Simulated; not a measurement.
# Ni2B2Nb2, PBE: a self-consistent calculation at fixed positions

Program: an electronic-structure code (development build), plane waves with its own PAW datasets. The cell is disordered. It was generated, and needn't be a real material.

## Input

Lengths are in Å, energies in eV and positions fractional. Keys for the starting density, mixing and convergence are left out.

```yaml
crystal:
  lattice:
    - [4.513307, -0.362651, -0.331674]
    - [1.019487, 3.97858, -0.544183]
    - [0.427904, 0.898529, 3.779425]
  atoms:
    - { symbol: Ni, position: [0.029454, 0.51165, 0.226308] }
    - { symbol: Ni, position: [0.815615, 0.894296, 0.702452] }
    - { symbol: B, position: [0.623099, 0.75106, 0.299286] }
    - { symbol: B, position: [0.597201, 0.181937, 0.31771] }
    - { symbol: Nb, position: [0.23316, 0.000491, 0.993894] }
    - { symbol: Nb, position: [0.555477, 0.447136, 0.789297] }
kpoints:
  mp_grid: { grid: [4, 5, 5], shift: [0.0, 0.0, 0.0] }
magnetization:
  spin_polarized: false
scf:
  occupations: { method: fermi_dirac }
  lower_state_search: "off"
hamiltonian:
  pseudopotentials: { kind: paw }
  xc: pbe
basis:
  ecutwfc: 420
```

## Result

- Free energy: -21093.2852 eV per cell, -3515.5475 eV per atom (its zero depends on the PAW datasets)
- Energy extrapolated to zero smearing: -21093.2223 eV per cell
- Valence electrons: 68
- k-points at the start of the run: 51
- Spin: not polarised

Electrons near each atom are the smooth valence density's integral over a sphere (radii in Å: Ni 1.38, B 1.15, Nb 1.40). The spheres may overlap, only waves up to 11 Å⁻¹ are summed, and the values aren't ionic charges.

| Atom | Electrons |
|---|---|
| Ni 1 | 18.01 |
| Ni 2 | 18.47 |
| B 3 | 3.28 |
| B 4 | 3.11 |
| Nb 5 | 11.74 |
| Nb 6 | 11.91 |

Long-wave Fourier components of the smooth valence density, as the integral over the cell of the density times exp(-iG·r), in electrons:

| h k l | d, Å | Re | Im |
|---|---|---|---|
| 1 0 0 | 4.468 | 10.5 | 8.03 |
| 0 1 0 | 4.048 | -1.95 | 7.79 |
| 0 0 1 | 3.880 | 7.22 | 4.65 |
| 1 1 0 | 3.304 | -9.86 | 10.3 |
| 0 1 1 | 2.984 | -4.88 | 14.3 |
| 1 0 -1 | 2.932 | 14.9 | 1.27 |
| 1 0 1 | 2.927 | -14.4 | -22.6 |
| 1 -1 0 | 2.767 | 3.69 | -2.10 |
| 0 1 -1 | 2.648 | 3.96 | -19.1 |
| 1 1 1 | 2.644 | -6.79 | 6.25 |
| 1 1 -1 | 2.404 | 8.65 | -22.2 |
| 1 -1 -1 | 2.346 | -2.56 | -32.4 |
| 2 0 0 | 2.234 | 2.35 | -1.10 |
| 1 -1 1 | 2.170 | -4.10 | 17.3 |

This state isn't known to be the ground state. Spin polarisation was switched off, and a magnetic state may lie much lower.
